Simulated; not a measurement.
# Hg6, PBE: a self-consistent calculation at fixed positions

Program: an electronic-structure code (development build), plane waves with its own PAW datasets. The cell matches entry 1527094 of the Crystallography Open Database, at 1.005 times its volume per atom.

## Input

Lengths are in Å, energies in eV and positions fractional. Keys for the starting density, mixing and convergence are left out.

```yaml
crystal:
  lattice:
    - [6.32644291, 0.0, 0.0]
    - [0.0, 6.87635063, 0.0]
    - [-2.83775421, 0.0, 6.2557963]
  atoms:
    - { symbol: Hg, position: [0.0, 0.0, 0.0] }
    - { symbol: Hg, position: [0.0, 0.5, 0.5] }
    - { symbol: Hg, position: [0.425, 0.36, 0.265] }
    - { symbol: Hg, position: [0.575, 0.86, 0.235] }
    - { symbol: Hg, position: [0.575, 0.64, 0.735] }
    - { symbol: Hg, position: [0.425, 0.14, 0.765] }
kpoints:
  mp_grid: { grid: [3, 3, 3], shift: [0.5, 0.0, 0.0] }
magnetization:
  spin_polarized: false
scf:
  occupations: { method: gaussian, width: 0.2605 }
  lower_state_search: "off"
hamiltonian:
  pseudopotentials: { kind: paw }
  xc: pbe
basis:
  ecutwfc: 420
```

## Result

- Free energy: -82880.5121 eV per cell, -13813.4187 eV per atom (its zero depends on the PAW datasets)
- Energy extrapolated to zero smearing: -82880.5121 eV per cell
- Valence electrons: 120
- k-points at the start of the run: 10
- Spin: not polarised

Electrons near each atom are the smooth valence density's integral over a sphere (radii in Å: Hg 1.40). The spheres may overlap, only waves up to 11 Å⁻¹ are summed, and the values aren't ionic charges.

| Atom | Electrons |
|---|---|
| Hg 1 | 18.46 |
| Hg 2 | 18.46 |
| Hg 3 | 18.46 |
| Hg 4 | 18.46 |
| Hg 5 | 18.46 |
| Hg 6 | 18.46 |

Long-wave Fourier components of the smooth valence density, as its integral over the cell times exp(-iG·r), in electrons:

| h k l | d, Å | Re | Im |
|---|---|---|---|
| 1 0 0 | 5.761 | -27.2 | 0.00 |
| 0 1 1 | 4.627 | 36.3 | 0.00 |
| 0 1 -1 | 4.627 | 36.3 | 0.00 |
| 1 1 0 | 4.416 | -22.2 | 0.00 |
| 1 -1 0 | 4.416 | 22.2 | 0.00 |
| 1 1 -1 | 4.307 | 9.96 | 0.00 |
| 1 -1 -1 | 4.307 | 9.96 | 0.00 |
| 0 2 0 | 3.438 | 17.4 | 0.00 |
| 1 0 -2 | 3.400 | 71.1 | 0.00 |
| 1 1 1 | 3.166 | 38.4 | 0.00 |
| 1 -1 1 | 3.166 | 38.4 | 0.00 |
| 0 0 2 | 3.128 | -25.0 | 0.00 |
| 1 1 -2 | 3.048 | 24.0 | 0.00 |
| 1 -1 -2 | 3.048 | -24.0 | 0.00 |

This state isn't known to be the ground state.
